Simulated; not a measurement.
# F6Li2, r2SCAN: a self-consistent calculation at fixed positions

Program: an electronic-structure code (development build), plane waves with its own PAW datasets. The cell is a known structure type with other elements put in, at an estimated volume. It was generated, and needn't be a real material.

## Input

Lengths are in Å, energies in eV and positions fractional. Keys for the starting density, mixing and convergence are left out.

```yaml
crystal:
  lattice:
    - [2.32893, 3.200909, 0.0]
    - [2.32893, -3.200909, 0.0]
    - [0.0, 0.0, -5.805016]
  atoms:
    - { symbol: F, position: [0.1177, 0.8823, 0.032] }
    - { symbol: F, position: [0.8823, 0.1177, 0.532] }
    - { symbol: F, position: [0.5642, 0.4358, 0.7832] }
    - { symbol: F, position: [0.4358, 0.5642, 0.2832] }
    - { symbol: F, position: [0.2412, 0.7588, 0.6948] }
    - { symbol: F, position: [0.7588, 0.2412, 0.1948] }
    - { symbol: Li, position: [0.3415, 0.6585, 0.928] }
    - { symbol: Li, position: [0.6585, 0.3415, 0.428] }
kpoints:
  mp_grid: { grid: [5, 5, 3], shift: [0.5, 0.5, 0.0] }
magnetization:
  spin_polarized: false
scf:
  occupations: { method: fermi_dirac, width: 0.0731 }
  lower_state_search: "off"
hamiltonian:
  pseudopotentials: { kind: paw }
  xc: r2scan
basis:
  ecutwfc: 500
```

## Result

- Free energy: -5257.1201 eV per cell, -657.1400 eV per atom (its zero depends on the PAW datasets)
- Energy extrapolated to zero smearing: -5257.0327 eV per cell
- Valence electrons: 48
- k-points at the start of the run: 18
- Spin: not polarised

Electrons near each atom are the smooth valence density's integral over a sphere (radii in Å: F 0.96, Li 1.40). The spheres may overlap, only waves up to 11 Å⁻¹ are summed, and the values aren't ionic charges.

| Atom | Electrons |
|---|---|
| F 1 | 6.49 |
| F 2 | 6.49 |
| F 3 | 6.51 |
| F 4 | 6.51 |
| F 5 | 6.47 |
| F 6 | 6.47 |
| Li 7 | 7.31 |
| Li 8 | 7.31 |

Long-wave Fourier components of the smooth valence density, as its integral over the cell times exp(-iG·r), in electrons:

| h k l | d, Å | Re | Im |
|---|---|---|---|
| 0 1 0 | 3.766 | -3.79 | 0.00 |
| 1 0 0 | 3.766 | -3.79 | 0.00 |
| 1 -1 0 | 3.201 | -3.87 | 0.00 |
| 0 1 1 | 3.160 | -6.01 | 5.63 |
| 0 1 -1 | 3.160 | 6.01 | 5.63 |
| 1 0 1 | 3.160 | 6.01 | -5.63 |
| 1 0 -1 | 3.160 | -6.01 | -5.63 |
| 0 0 2 | 2.902 | -5.70 | -3.67 |
| 1 -1 1 | 2.803 | 4.92 | -8.30 |
| 1 -1 -1 | 2.803 | -4.92 | -8.30 |
| 1 1 0 | 2.329 | 30.3 | 0.00 |
| 0 1 2 | 2.299 | 12.3 | -7.72 |
| 0 1 -2 | 2.299 | 12.3 | 7.72 |
| 1 0 2 | 2.299 | 12.3 | -7.72 |

This state isn't known to be the ground state.
